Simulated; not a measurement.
# F6MgPd, PBE with spin-orbit coupling: a self-consistent calculation at fixed positions

Program: an electronic-structure code (development build), plane waves with its own PAW datasets. The cell is strained, with displaced atoms. It was generated, and needn't be a real material.

## Input

Lengths are in Å, energies in eV and positions fractional. Keys for the starting density, mixing and convergence are left out.

```yaml
crystal:
  lattice:
    - [2.492433, 4.369081, -0.000386]
    - [-2.52769, 4.389437, -0.023543]
    - [0.032647, -2.931972, 4.549291]
  atoms:
    - { symbol: F, position: [0.241162, 0.627651, 0.765169] }
    - { symbol: F, position: [0.924125, 0.235948, 0.783046] }
    - { symbol: F, position: [0.627543, 0.909902, 0.774417] }
    - { symbol: F, position: [0.743569, 0.375421, 0.2249] }
    - { symbol: F, position: [0.101509, 0.764545, 0.217177] }
    - { symbol: F, position: [0.367565, 0.091381, 0.216552] }
    - { symbol: Mg, position: [0.494805, 0.492401, 0.489276] }
    - { symbol: Pd, position: [0.009041, 0.010049, 0.016903], spin: 1, spin_axis: [0.00603, -0.54172, 0.84054] }
kpoints:
  mp_grid: { grid: [4, 4, 4], shift: [0.0, 0.0, 0.5] }
magnetization:
  noncollinear: true
  spin_orbit: true
scf:
  occupations: { method: gaussian, width: 0.0141 }
hamiltonian:
  pseudopotentials: { kind: paw_fr }
  xc: pbe
basis:
  ecutwfc: 420
```

## Result

- Free energy: -13748.1836 eV per cell, -1718.5230 eV per atom (its zero depends on the PAW datasets)
- Energy extrapolated to zero smearing: -13748.1836 eV per cell
- Valence electrons: 70
- k-points at the start of the run: 64
- Spin: spinor wavefunctions, with every site's spin moment under 0.01 μB

Electrons near each atom are the smooth valence density's integral over a sphere (radii in Å: F 0.96, Mg 1.40, Pd 1.40). The spheres may overlap, only waves up to 11 Å⁻¹ are summed, and the values aren't ionic charges.

| Atom | Electrons |
|---|---|
| F 1 | 6.72 |
| F 2 | 6.74 |
| F 3 | 6.72 |
| F 4 | 6.76 |
| F 5 | 6.80 |
| F 6 | 6.82 |
| Mg 7 | 9.19 |
| Pd 8 | 18.98 |

Long-wave Fourier components of the smooth valence density, as its integral over the cell times exp(-iG·r), in electrons:

| h k l | d, Å | Re | Im |
|---|---|---|---|
| 0 0 1 | 4.541 | 12.6 | -1.85 |
| 1 1 -1 | 4.176 | 8.32 | 0.45 |
| 0 1 0 | 4.149 | 8.63 | -1.18 |
| 1 0 0 | 4.142 | 7.87 | -1.98 |
| 0 1 -1 | 3.696 | 24.5 | -0.18 |
| 1 1 0 | 3.675 | 24.3 | -1.33 |
| 1 0 -1 | 3.652 | 23.7 | -0.57 |
| 1 1 -2 | 2.696 | 13.0 | 0.98 |
| 1 0 1 | 2.686 | 14.8 | -0.30 |
| 0 1 1 | 2.673 | 14.9 | -1.27 |
| 1 2 -1 | 2.533 | 2.46 | 0.39 |
| 2 1 -1 | 2.515 | 1.26 | -0.44 |
| 1 -1 0 | 2.510 | 3.12 | -0.15 |
| 0 1 -2 | 2.323 | 0.48 | 1.67 |

This state isn't known to be the ground state.
